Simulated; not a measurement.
# CsB2, HSE06: a self-consistent calculation at fixed positions

Program: an electronic-structure code (development build), plane waves with its own PAW datasets. The cell is a known structure type with other elements put in, at an estimated volume. It was generated, and needn't be a real material.

## Input

Lengths are in Å, energies in eV and positions fractional. Keys for the starting density, mixing and convergence are left out.

```yaml
crystal:
  lattice:
    - [0.0, 2.925238, 2.925238]
    - [2.925238, 0.0, 2.925238]
    - [2.925238, 2.925238, 0.0]
  atoms:
    - { symbol: Cs, position: [0.0, 0.0, 0.0] }
    - { symbol: B, position: [0.25, 0.25, 0.25] }
    - { symbol: B, position: [0.75, 0.75, 0.75] }
kpoints:
  mp_grid: { grid: [3, 3, 3], shift: [0, 0, 0] }
magnetization:
  spin_polarized: false
scf:
  occupations: { method: fermi_dirac }
hamiltonian:
  pseudopotentials: { kind: paw }
  xc: hse06
basis:
  ecutwfc: 420
```

## Result

The hybrid ran on the mesh above. Its free energy and density were then corrected to a 5×5×5 mesh, by adding the change that a PBE run showed between the two meshes.

- Free energy: -5975.9858 eV per cell, -1991.9953 eV per atom (its zero depends on the PAW datasets)
- Valence electrons: 15
- k-points at the start of the run: 4
- Spin: not polarised

Electrons near each atom are the smooth valence density's integral over a sphere (radii in Å: Cs 1.40, B 1.15). The spheres may overlap, only waves up to 11 Å⁻¹ are summed, and the values aren't ionic charges.

| Atom | Electrons |
|---|---|
| Cs 1 | 7.00 |
| B 2 | 2.34 |
| B 3 | 2.34 |

Long-wave Fourier components of the smooth valence density, as its integral over the cell times exp(-iG·r), in electrons:

| h k l | d, Å | Re | Im |
|---|---|---|---|
| 0 0 1 | 3.378 | 3.61 | 0.00 |
| 0 1 0 | 3.378 | 3.61 | 0.00 |
| 1 0 0 | 3.378 | 3.61 | 0.00 |
| 1 1 1 | 3.378 | 3.61 | 0.00 |
| 0 1 1 | 2.925 | 0.31 | 0.00 |
| 1 0 1 | 2.925 | 0.31 | 0.00 |
| 1 1 0 | 2.925 | 0.31 | 0.00 |
| 1 2 1 | 2.068 | 1.64 | 0.00 |
| 2 1 1 | 2.068 | 1.64 | 0.00 |
| 0 1 -1 | 2.068 | 1.64 | 0.00 |
| 1 0 -1 | 2.068 | 1.64 | 0.00 |
| 1 1 2 | 2.068 | 1.64 | 0.00 |
| 1 -1 0 | 2.068 | 1.64 | 0.00 |
| 0 1 2 | 1.764 | 0.02 | 0.00 |

This state isn't known to be the ground state.
